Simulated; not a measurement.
# S2ErRb, PBE: a self-consistent calculation at fixed positions

Program: an electronic-structure code (development build), plane waves with its own PAW datasets. The cell is a known structure type with other elements put in, then strained and with its atoms displaced. It was generated, and needn't be a real material.

## Input

Lengths are in Å, energies in eV and positions fractional. Keys for the starting density, mixing and convergence are left out.

```yaml
crystal:
  lattice:
    - [4.12496, -0.057152, -0.097753]
    - [-2.111975, 3.498564, 0.003301]
    - [-2.260715, 1.087399, 7.822954]
  atoms:
    - { symbol: S, position: [0.242546, 0.781646, 0.701139] }
    - { symbol: S, position: [0.771592, 0.22802, 0.297737] }
    - { symbol: Er, position: [0.524201, 0.515962, 0.494111] }
    - { symbol: Rb, position: [0.005283, 0.999132, 0.996703] }
kpoints:
  mp_grid: { grid: [5, 5, 3], shift: [0.0, 0.5, 0.5] }
magnetization:
  spin_polarized: false
scf:
  occupations: { method: fermi_dirac }
  lower_state_search: "off"
hamiltonian:
  pseudopotentials: { kind: paw }
  xc: pbe
basis:
  ecutwfc: 420
```

## Result

- Free energy: -17164.0173 eV per cell, -4291.0043 eV per atom (its zero depends on the PAW datasets)
- Energy extrapolated to zero smearing: -17163.7219 eV per cell
- Valence electrons: 43
- k-points at the start of the run: 38
- Spin: not polarised

Electrons near each atom are the smooth valence density's integral over a sphere (radii in Å: S 1.32, Er 1.40, Rb 1.40). The spheres may overlap, only waves up to 11 Å⁻¹ are summed, and the values aren't ionic charges.

| Atom | Electrons |
|---|---|
| S 1 | 5.30 |
| S 2 | 5.32 |
| Er 3 | 19.87 |
| Rb 4 | 7.48 |

Long-wave Fourier components of the smooth valence density, as its integral over the cell times exp(-iG·r), in electrons:

| h k l | d, Å | Re | Im |
|---|---|---|---|
| 0 0 1 | 7.781 | -15.8 | -0.59 |
| 0 0 2 | 3.890 | 15.7 | 1.41 |
| 1 -1 -1 | 3.562 | -10.5 | 1.11 |
| 0 1 0 | 3.444 | -9.56 | 1.56 |
| 1 0 0 | 3.433 | -9.96 | 2.19 |
| 1 -1 0 | 3.404 | 14.1 | -0.91 |
| 1 0 -1 | 3.402 | 13.8 | -2.90 |
| 0 1 1 | 3.300 | 13.8 | -0.69 |
| 1 -1 -2 | 3.095 | 24.4 | -2.31 |
| 0 1 -1 | 3.017 | 23.4 | -2.21 |
| 1 0 1 | 2.932 | 23.0 | -1.88 |
| 1 0 -2 | 2.875 | -7.38 | 2.75 |
| 1 -1 1 | 2.808 | -7.54 | 0.12 |
| 0 1 2 | 2.749 | -8.07 | 0.49 |

This state isn't known to be the ground state.
